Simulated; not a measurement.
# La4CuLiO8, r2SCAN: a self-consistent calculation at fixed positions

Program: an electronic-structure code (development build), plane waves with its own PAW datasets. The cell is strained, with displaced atoms. It was generated, and needn't be a real material.

## Input

Lengths are in Å, energies in eV and positions fractional. Keys for the starting density, mixing and convergence are left out.

```yaml
crystal:
  lattice:
    - [-5.260708, -0.009739, -0.000226]
    - [-0.009738, -5.259124, -0.004257]
    - [0.005152, 2.634894, 6.606124]
  atoms:
    - { symbol: La, position: [0.99982, 0.367614, 0.72673] }
    - { symbol: La, position: [0.999366, 0.631648, 0.253094] }
    - { symbol: La, position: [0.508841, 0.85052, 0.718852] }
    - { symbol: La, position: [0.510195, 0.105122, 0.267916] }
    - { symbol: Cu, position: [0.994268, 0.985704, 0.995644] }
    - { symbol: Li, position: [0.491181, 0.495739, 0.993996] }
    - { symbol: O, position: [0.739003, 0.737372, 0.99258] }
    - { symbol: O, position: [0.250736, 0.209552, 0.021479] }
    - { symbol: O, position: [0.748725, 0.231562, 0.001893] }
    - { symbol: O, position: [0.276305, 0.740317, 0.984681] }
    - { symbol: O, position: [0.008837, 0.18116, 0.356491] }
    - { symbol: O, position: [0.999783, 0.821411, 0.622622] }
    - { symbol: O, position: [0.474889, 0.689699, 0.348095] }
    - { symbol: O, position: [0.48152, 0.31663, 0.640419] }
kpoints:
  mp_grid: { grid: [4, 4, 3], shift: [0.0, 0.0, 0.0] }
magnetization:
  spin_polarized: false
scf:
  occupations: { method: fermi_dirac, width: 0.095 }
  lower_state_search: "off"
hamiltonian:
  pseudopotentials: { kind: paw }
  xc: r2scan
basis:
  ecutwfc: 500
```

## Result

- Free energy: -36464.2355 eV per cell, -2604.5882 eV per atom (its zero depends on the PAW datasets)
- Energy extrapolated to zero smearing: -36464.2306 eV per cell
- Valence electrons: 114
- k-points at the start of the run: 26
- Spin: not polarised

Electrons near each atom are the smooth valence density's integral over a sphere (radii in Å: La 1.40, Cu 1.40, Li 1.40, O 0.95). The spheres may overlap, only waves up to 11 Å⁻¹ are summed, and the values aren't ionic charges.

| Atom | Electrons |
|---|---|
| La 1 | 8.18 |
| La 2 | 8.20 |
| La 3 | 8.18 |
| La 4 | 8.24 |
| Cu 5 | 20.01 |
| Li 6 | 4.57 |
| O 7 | 5.78 |
| O 8 | 5.76 |
| O 9 | 5.75 |
| O 10 | 5.75 |
| O 11 | 5.65 |
| O 12 | 5.64 |
| O 13 | 5.66 |
| O 14 | 5.65 |

Long-wave Fourier components of the smooth valence density, as the integral over the cell of the density times exp(-iG·r), in electrons:

| h k l | d, Å | Re | Im |
|---|---|---|---|
| 0 0 1 | 6.604 | 24.4 | -0.44 |
| 1 0 0 | 5.261 | 13.3 | -0.40 |
| 0 1 -1 | 4.889 | 14.8 | 2.97 |
| 0 1 0 | 4.883 | 16.3 | 3.04 |
| 1 0 -1 | 4.115 | 13.5 | 1.54 |
| 1 0 1 | 4.115 | 11.9 | 1.58 |
| 1 1 -1 | 3.587 | 13.2 | -0.97 |
| 1 1 0 | 3.585 | 11.3 | 0.00 |
| 1 -1 1 | 3.575 | 12.6 | 0.96 |
| 1 -1 0 | 3.573 | 11.5 | 1.51 |
| 0 1 -2 | 3.379 | 16.4 | 0.28 |
| 0 1 1 | 3.373 | 12.6 | 0.32 |
| 0 0 2 | 3.302 | 14.4 | -1.23 |
| 1 1 -2 | 2.846 | 11.3 | -1.80 |

This state isn't known to be the ground state.
